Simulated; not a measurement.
# ClLu, r2SCAN: a self-consistent calculation at fixed positions

Program: an electronic-structure code (development build), plane waves with its own PAW datasets. The cell is a known structure type with other elements put in, then strained and with its atoms displaced. It was generated, and needn't be a real material.

## Input

Lengths are in Å, energies in eV and positions fractional. Keys for the starting density, mixing and convergence are left out.

```yaml
crystal:
  lattice:
    - [0.006094, 2.775646, 2.783422]
    - [2.790492, -0.000706, 2.790222]
    - [2.783066, 2.77502, 0.00672]
  atoms:
    - { symbol: Cl, position: [0.502604, 0.477191, 0.541931] }
    - { symbol: Lu, position: [0.958461, 0.050445, 0.039437] }
kpoints:
  mp_grid: { grid: [6, 6, 6], shift: [0.0, 0.0, 0.0] }
magnetization:
  spin_polarized: false
scf:
  occupations: { method: cold, width: 0.0108 }
  lower_state_search: "off"
hamiltonian:
  pseudopotentials: { kind: paw }
  xc: r2scan
basis:
  ecutwfc: 500
```

## Result

- Free energy: -15828.7933 eV per cell, -7914.3966 eV per atom (its zero depends on the PAW datasets)
- Energy extrapolated to zero smearing: -15828.7932 eV per cell
- Valence electrons: 32
- k-points at the start of the run: 112
- Spin: not polarised

Electrons near each atom are the smooth valence density's integral over a sphere (radii in Å: Cl 1.28, Lu 1.40). The spheres may overlap, only waves up to 11 Å⁻¹ are summed, and the values aren't ionic charges.

| Atom | Electrons |
|---|---|
| Cl 1 | 6.38 |
| Lu 2 | 22.90 |

Long-wave Fourier components of the smooth valence density, as its integral over the cell times exp(-iG·r), in electrons:

| h k l | d, Å | Re | Im |
|---|---|---|---|
| 0 1 0 | 3.217 | 13.2 | -6.17 |
| 1 1 1 | 3.216 | 13.3 | -4.85 |
| 1 0 0 | 3.207 | 13.4 | 4.70 |
| 0 0 1 | 3.205 | 13.6 | -3.39 |
| 0 1 1 | 2.784 | 16.8 | -9.15 |
| 1 1 0 | 2.783 | 19.4 | -0.54 |
| 1 0 1 | 2.776 | 19.3 | -0.61 |
| 1 2 1 | 1.973 | 11.5 | -7.19 |
| 1 -1 0 | 1.966 | 11.7 | 6.51 |
| 0 1 -1 | 1.966 | 13.6 | -0.30 |
| 2 1 1 | 1.965 | 13.7 | -0.74 |
| 1 1 2 | 1.965 | 11.8 | -6.99 |
| 1 0 -1 | 1.964 | 12.1 | 6.33 |
| 0 2 1 | 1.681 | 5.92 | -7.88 |

This state isn't known to be the ground state.
